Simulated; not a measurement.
# Br8RhHg2Rb2, a composed functional: a self-consistent calculation at fixed positions

Program: an electronic-structure code (development build), plane waves with its own PAW datasets. The cell is a known structure type with other elements put in, at an estimated volume. It was generated, and needn't be a real material.

## Input

Lengths are in Å, energies in eV and positions fractional. Keys for the starting density, mixing and convergence are left out.

```yaml
crystal:
  lattice:
    - [5.901196, 3.533647, 0.0]
    - [5.901196, -3.533647, 0.0]
    - [3.405207, 0.0, -9.616002]
  atoms:
    - { symbol: Br, position: [0.9144, 0.9144, 0.695] }
    - { symbol: Br, position: [0.0856, 0.0856, 0.305] }
    - { symbol: Rh, position: [0.0, 0.0, 0.0] }
    - { symbol: Br, position: [0.3484, 0.3484, 0.4979] }
    - { symbol: Br, position: [0.6516, 0.6516, 0.5021] }
    - { symbol: Br, position: [0.8968, 0.373, 0.8663] }
    - { symbol: Br, position: [0.627, 0.1032, 0.1337] }
    - { symbol: Br, position: [0.1032, 0.627, 0.1337] }
    - { symbol: Br, position: [0.373, 0.8968, 0.8663] }
    - { symbol: Hg, position: [0.1321, 0.1321, 0.6074] }
    - { symbol: Hg, position: [0.8679, 0.8679, 0.3926] }
    - { symbol: Rb, position: [0.3973, 0.3973, 0.8335] }
    - { symbol: Rb, position: [0.6027, 0.6027, 0.1665] }
kpoints:
  mp_grid: { grid: [3, 3, 2], shift: [0.0, 0.0, 0.0] }
magnetization:
  spin_polarized: false
scf:
  occupations: { method: methfessel_paxton, width: 0.1069 }
  lower_state_search: "off"
hamiltonian:
  pseudopotentials: { kind: paw }
  xc: { exchange: r2scan, correlation: pbesol }
basis:
  ecutwfc: 500
```

## Result

- Free energy: -63081.5070 eV per cell, -4852.4236 eV per atom (its zero depends on the PAW datasets)
- Energy extrapolated to zero smearing: -63081.5040 eV per cell
- Valence electrons: 131
- k-points at the start of the run: 8
- Spin: not polarised

Electrons near each atom are the smooth valence density's integral over a sphere (radii in Å: Br 1.40, Rh 1.40, Hg 1.40, Rb 1.40). The spheres may overlap, only waves up to 11 Å⁻¹ are summed, and the values aren't ionic charges.

| Atom | Electrons |
|---|---|
| Br 1 | 6.13 |
| Br 2 | 6.13 |
| Rh 3 | 16.26 |
| Br 4 | 6.15 |
| Br 5 | 6.15 |
| Br 6 | 6.22 |
| Br 7 | 6.22 |
| Br 8 | 6.22 |
| Br 9 | 6.22 |
| Hg 10 | 18.56 |
| Hg 11 | 18.56 |
| Rb 12 | 7.47 |
| Rb 13 | 7.47 |

Long-wave Fourier components of the smooth valence density, as its integral over the cell times exp(-iG·r), in electrons:

| h k l | d, Å | Re | Im |
|---|---|---|---|
| 0 0 1 | 9.616 | -5.20 | 0.00 |
| 0 1 0 | 5.965 | 31.3 | 0.00 |
| 1 0 0 | 5.965 | 31.3 | 0.00 |
| 1 1 1 | 5.712 | 36.4 | 0.00 |
| 1 1 0 | 5.563 | 14.2 | 0.00 |
| 0 1 1 | 5.532 | 13.4 | 0.00 |
| 1 0 1 | 5.532 | 13.4 | 0.00 |
| 0 0 2 | 4.808 | 14.9 | 0.00 |
| 0 1 -1 | 4.706 | -22.2 | 0.00 |
| 1 0 -1 | 4.706 | -22.2 | 0.00 |
| 1 1 2 | 4.445 | -11.9 | 0.00 |
| 1 1 -1 | 4.240 | 1.37 | 0.00 |
| 0 1 2 | 4.121 | -0.81 | 0.00 |
| 1 0 2 | 4.121 | -0.81 | 0.00 |

This state isn't known to be the ground state.
